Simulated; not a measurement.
# CdNa4P2, PBE: a self-consistent calculation at fixed positions

Program: an electronic-structure code (development build), plane waves with its own PAW datasets. The cell is strained, with displaced atoms. It was generated, and needn't be a real material.

## Input

Lengths are in Å, energies in eV and positions fractional. Keys for the starting density, mixing and convergence are left out.

```yaml
crystal:
  lattice:
    - [2.926108, 5.093745, -0.016806]
    - [-2.687262, 4.955847, -0.012377]
    - [-2.77389, 1.579303, 9.09807]
  atoms:
    - { symbol: Cd, position: [0.967333, 0.046723, 0.02176] }
    - { symbol: Na, position: [0.355142, 0.272644, 0.194346] }
    - { symbol: Na, position: [0.637916, 0.719588, 0.831502] }
    - { symbol: P, position: [0.086276, 0.807593, 0.261399] }
    - { symbol: P, position: [0.926898, 0.188932, 0.752646] }
    - { symbol: Na, position: [0.161623, 0.601353, 0.647826] }
    - { symbol: Na, position: [0.774475, 0.368523, 0.353764] }
kpoints:
  mp_grid: { grid: [4, 4, 2], shift: [0.0, 0.5, 0.5] }
magnetization:
  spin_polarized: false
scf:
  occupations: { method: gaussian, width: 0.0229 }
  lower_state_search: "off"
hamiltonian:
  pseudopotentials: { kind: paw }
  xc: pbe
basis:
  ecutwfc: 420
```

## Result

- Free energy: -15712.3295 eV per cell, -2244.6185 eV per atom (its zero depends on the PAW datasets)
- Energy extrapolated to zero smearing: -15712.3295 eV per cell
- Valence electrons: 66
- k-points at the start of the run: 16
- Spin: not polarised

Electrons near each atom are the smooth valence density's integral over a sphere (radii in Å: Cd 1.40, Na 1.40, P 1.39). The spheres may overlap, only waves up to 11 Å⁻¹ are summed, and the values aren't ionic charges.

| Atom | Electrons |
|---|---|
| Cd 1 | 18.97 |
| Na 2 | 8.18 |
| Na 3 | 8.19 |
| P 4 | 4.46 |
| P 5 | 4.24 |
| Na 6 | 8.13 |
| Na 7 | 8.14 |

Long-wave Fourier components of the smooth valence density, as its integral over the cell times exp(-iG·r), in electrons:

| h k l | d, Å | Re | Im |
|---|---|---|---|
| 0 0 1 | 9.101 | 15.4 | -3.04 |
| 1 1 0 | 4.943 | 17.8 | -0.51 |
| 1 0 0 | 4.915 | 18.5 | 4.03 |
| 0 1 1 | 4.725 | 5.79 | -6.54 |
| 1 1 1 | 4.703 | 12.8 | -8.49 |
| 1 0 -1 | 4.701 | 11.4 | 3.33 |
| 0 0 2 | 4.550 | -5.04 | -2.18 |
| 0 1 0 | 4.529 | 4.54 | -5.82 |
| 1 1 -1 | 4.055 | 5.10 | 1.22 |
| 1 0 1 | 4.026 | 6.29 | 3.66 |
| 0 1 2 | 3.923 | 13.8 | -5.83 |
| 1 0 -2 | 3.695 | 33.9 | 11.8 |
| 1 1 2 | 3.685 | 35.0 | -3.31 |
| 0 1 -1 | 3.607 | 35.4 | 0.04 |

This state isn't known to be the ground state.
